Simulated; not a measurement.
# H2Lu2Cd6, PBE: a self-consistent calculation at fixed positions

Program: an electronic-structure code (development build), plane waves with its own PAW datasets. The cell is a known structure type with other elements put in, at an estimated volume. It was generated, and needn't be a real material.

## Input

Lengths are in Å, energies in eV and positions fractional. Keys for the starting density, mixing and convergence are left out.

```yaml
crystal:
  lattice:
    - [3.642896, 0.0, 0.0]
    - [1.821448, -5.910201, 0.0]
    - [0.0, 0.0, -8.972628]
  atoms:
    - { symbol: H, position: [0.74823, 0.50354, 0.75] }
    - { symbol: H, position: [0.25177, 0.49646, 0.25] }
    - { symbol: Lu, position: [0.0, 0.0, 0.0] }
    - { symbol: Lu, position: [0.0, 0.0, 0.5] }
    - { symbol: Cd, position: [0.35622, 0.28756, 0.93766] }
    - { symbol: Cd, position: [0.64378, 0.71244, 0.43766] }
    - { symbol: Cd, position: [0.64378, 0.71244, 0.06234] }
    - { symbol: Cd, position: [0.35622, 0.28756, 0.56234] }
    - { symbol: Cd, position: [0.08646, 0.82708, 0.75] }
    - { symbol: Cd, position: [0.91354, 0.17292, 0.25] }
kpoints:
  mp_grid: { grid: [5, 3, 2], shift: [0.0, 0.5, 0.0] }
magnetization:
  spin_polarized: false
scf:
  occupations: { method: fermi_dirac, width: 0.0375 }
  lower_state_search: "off"
hamiltonian:
  pseudopotentials: { kind: paw }
  xc: pbe
basis:
  ecutwfc: 420
```

## Result

- Free energy: -79010.8121 eV per cell, -7901.0812 eV per atom (its zero depends on the PAW datasets)
- Energy extrapolated to zero smearing: -79010.8020 eV per cell
- Valence electrons: 172
- k-points at the start of the run: 16
- Spin: not polarised

Electrons near each atom are the smooth valence density's integral over a sphere (radii in Å: H 0.66, Lu 1.40, Cd 1.40). The spheres may overlap, only waves up to 11 Å⁻¹ are summed, and the values aren't ionic charges.

| Atom | Electrons |
|---|---|
| H 1 | 0.51 |
| H 2 | 0.51 |
| Lu 3 | 23.56 |
| Lu 4 | 23.56 |
| Cd 5 | 18.93 |
| Cd 6 | 18.93 |
| Cd 7 | 18.93 |
| Cd 8 | 18.93 |
| Cd 9 | 19.00 |
| Cd 10 | 19.00 |

Long-wave Fourier components of the smooth valence density, as its integral over the cell times exp(-iG·r), in electrons:

| h k l | d, Å | Re | Im |
|---|---|---|---|
| 0 1 0 | 5.910 | 42.7 | 0.00 |
| 0 1 1 | 4.936 | -4.90 | 0.00 |
| 0 1 -1 | 4.936 | 4.90 | 0.00 |
| 0 0 2 | 4.486 | 53.3 | 0.00 |
| 0 1 2 | 3.573 | 15.5 | 0.00 |
| 0 1 -2 | 3.573 | 15.5 | 0.00 |
| 1 0 0 | 3.481 | 25.8 | 0.00 |
| 1 1 0 | 3.481 | 25.8 | 0.00 |
| 1 0 1 | 3.246 | 30.0 | 0.00 |
| 1 0 -1 | 3.246 | -30.0 | 0.00 |
| 1 1 1 | 3.246 | -30.0 | 0.00 |
| 1 1 -1 | 3.246 | 30.0 | 0.00 |
| 0 2 0 | 2.955 | -27.0 | 0.00 |
| 0 2 1 | 2.807 | -29.9 | 0.00 |

This state isn't known to be the ground state.
